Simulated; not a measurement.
# CsHgCl3, PBE: a self-consistent calculation at fixed positions

Program: an electronic-structure code (development build), plane waves with its own PAW datasets. The cell is strained, with displaced atoms. It was generated, and needn't be a real material.

## Input

Lengths are in Å, energies in eV and positions fractional. Keys for the starting density, mixing and convergence are left out.

```yaml
crystal:
  lattice:
    - [5.606228, 0.010298, 0.019029]
    - [0.010298, 5.61116, -0.019337]
    - [0.019029, -0.019337, 5.624872]
  atoms:
    - { symbol: Cs, position: [0.006131, 0.972308, 0.951379] }
    - { symbol: Hg, position: [0.543641, 0.581222, 0.518474] }
    - { symbol: Cl, position: [0.971524, 0.453881, 0.521412] }
    - { symbol: Cl, position: [0.495877, 0.935329, 0.524801] }
    - { symbol: Cl, position: [0.514351, 0.44566, 0.999346] }
kpoints:
  mp_grid: { grid: [3, 3, 3], shift: [0.5, 0.0, 0.0] }
magnetization:
  spin_polarized: false
scf:
  occupations: { method: fermi_dirac }
  lower_state_search: "off"
hamiltonian:
  pseudopotentials: { kind: paw }
  xc: pbe
basis:
  ecutwfc: 420
```

## Result

- Free energy: -22726.8293 eV per cell, -4545.3659 eV per atom (its zero depends on the PAW datasets)
- Energy extrapolated to zero smearing: -22726.8293 eV per cell
- Valence electrons: 50
- k-points at the start of the run: 14
- Spin: not polarised

Electrons near each atom are the smooth valence density's integral over a sphere (radii in Å: Cs 1.40, Hg 1.40, Cl 1.28). The spheres may overlap, only waves up to 11 Å⁻¹ are summed, and the values aren't ionic charges.

| Atom | Electrons |
|---|---|
| Cs 1 | 6.67 |
| Hg 2 | 18.84 |
| Cl 3 | 6.19 |
| Cl 4 | 6.62 |
| Cl 5 | 6.15 |

Long-wave Fourier components of the smooth valence density, as its integral over the cell times exp(-iG·r), in electrons:

| h k l | d, Å | Re | Im |
|---|---|---|---|
| 0 0 1 | 5.625 | -16.6 | 5.58 |
| 0 1 0 | 5.611 | -14.6 | 8.08 |
| 1 0 0 | 5.606 | -16.0 | 5.80 |
| 0 1 -1 | 3.986 | 14.1 | -8.60 |
| 1 0 1 | 3.984 | 13.3 | -4.87 |
| 1 1 0 | 3.973 | 11.2 | -13.0 |
| 0 1 1 | 3.959 | 11.7 | -8.74 |
| 1 -1 0 | 3.958 | 14.1 | 2.86 |
| 1 0 -1 | 3.957 | 14.3 | -4.08 |
| 1 -1 1 | 3.252 | 1.10 | -5.90 |
| 1 1 -1 | 3.245 | 3.32 | 13.0 |
| 1 1 1 | 3.245 | 6.19 | 15.2 |
| 1 -1 -1 | 3.223 | 1.83 | -8.70 |
| 0 0 2 | 2.812 | 22.8 | -2.99 |

This state isn't known to be the ground state.
